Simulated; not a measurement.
# SmBa2SbO6, PBE: a self-consistent calculation at fixed positions

Program: an electronic-structure code (development build), plane waves with its own PAW datasets. The cell is strained, with displaced atoms. It was generated, and needn't be a real material.

## Input

Lengths are in Å, energies in eV and positions fractional. Keys for the starting density, mixing and convergence are left out.

```yaml
crystal:
  lattice:
    - [-0.000785, 4.206197, 4.205516]
    - [4.20474, 0.000542, 4.204189]
    - [4.204892, 4.205023, 0.000389]
  atoms:
    - { symbol: Sm, position: [0.505752, 0.52351, 0.510709] }
    - { symbol: Ba, position: [0.196308, 0.210754, 0.309063] }
    - { symbol: Ba, position: [0.771409, 0.767767, 0.735825] }
    - { symbol: Sb, position: [0.971292, 0.022712, 0.988333] }
    - { symbol: O, position: [0.77838, 0.178363, 0.244556] }
    - { symbol: O, position: [0.231636, 0.75147, 0.244259] }
    - { symbol: O, position: [0.16662, 0.778297, 0.781391] }
    - { symbol: O, position: [0.728205, 0.259795, 0.790631] }
    - { symbol: O, position: [0.209354, 0.190957, 0.810384] }
    - { symbol: O, position: [0.791039, 0.723135, 0.210474] }
kpoints:
  mp_grid: { grid: [4, 4, 4], shift: [0.0, 0.0, 0.0] }
magnetization:
  spin_polarized: false
scf:
  occupations: { method: fermi_dirac }
  lower_state_search: "off"
hamiltonian:
  pseudopotentials: { kind: paw }
  xc: pbe
basis:
  ecutwfc: 420
```

## Result

- Free energy: -30035.1641 eV per cell, -3003.5164 eV per atom (its zero depends on the PAW datasets)
- Energy extrapolated to zero smearing: -30034.7505 eV per cell
- Valence electrons: 87
- k-points at the start of the run: 36
- Spin: not polarised

Electrons near each atom are the smooth valence density's integral over a sphere (radii in Å: Sm 1.40, Ba 1.40, Sb 1.40, O 0.95). The spheres may overlap, only waves up to 11 Å⁻¹ are summed, and the values aren't ionic charges.

| Atom | Electrons |
|---|---|
| Sm 1 | 14.04 |
| Ba 2 | 7.41 |
| Ba 3 | 7.42 |
| Sb 4 | 15.14 |
| O 5 | 5.86 |
| O 6 | 5.65 |
| O 7 | 5.80 |
| O 8 | 5.84 |
| O 9 | 5.88 |
| O 10 | 5.76 |

Long-wave Fourier components of the smooth valence density, as its integral over the cell times exp(-iG·r), in electrons:

| h k l | d, Å | Re | Im |
|---|---|---|---|
| 1 0 0 | 4.857 | 8.66 | 3.36 |
| 1 1 1 | 4.856 | 0.54 | 4.33 |
| 0 0 1 | 4.855 | 2.86 | 1.49 |
| 0 1 0 | 4.855 | 5.88 | 1.12 |
| 1 0 1 | 4.205 | 21.0 | 2.08 |
| 0 1 1 | 4.205 | 21.7 | -2.26 |
| 1 1 0 | 4.205 | 23.1 | -1.82 |
| 2 1 1 | 2.974 | 13.3 | 1.54 |
| 1 -1 0 | 2.974 | 16.1 | -0.15 |
| 1 0 -1 | 2.974 | 16.2 | 2.18 |
| 1 1 2 | 2.973 | 14.7 | -0.89 |
| 1 2 1 | 2.973 | 15.9 | -10.7 |
| 0 1 -1 | 2.973 | 15.0 | -2.81 |
| 2 0 1 | 2.536 | 3.57 | 5.03 |

This state isn't known to be the ground state.
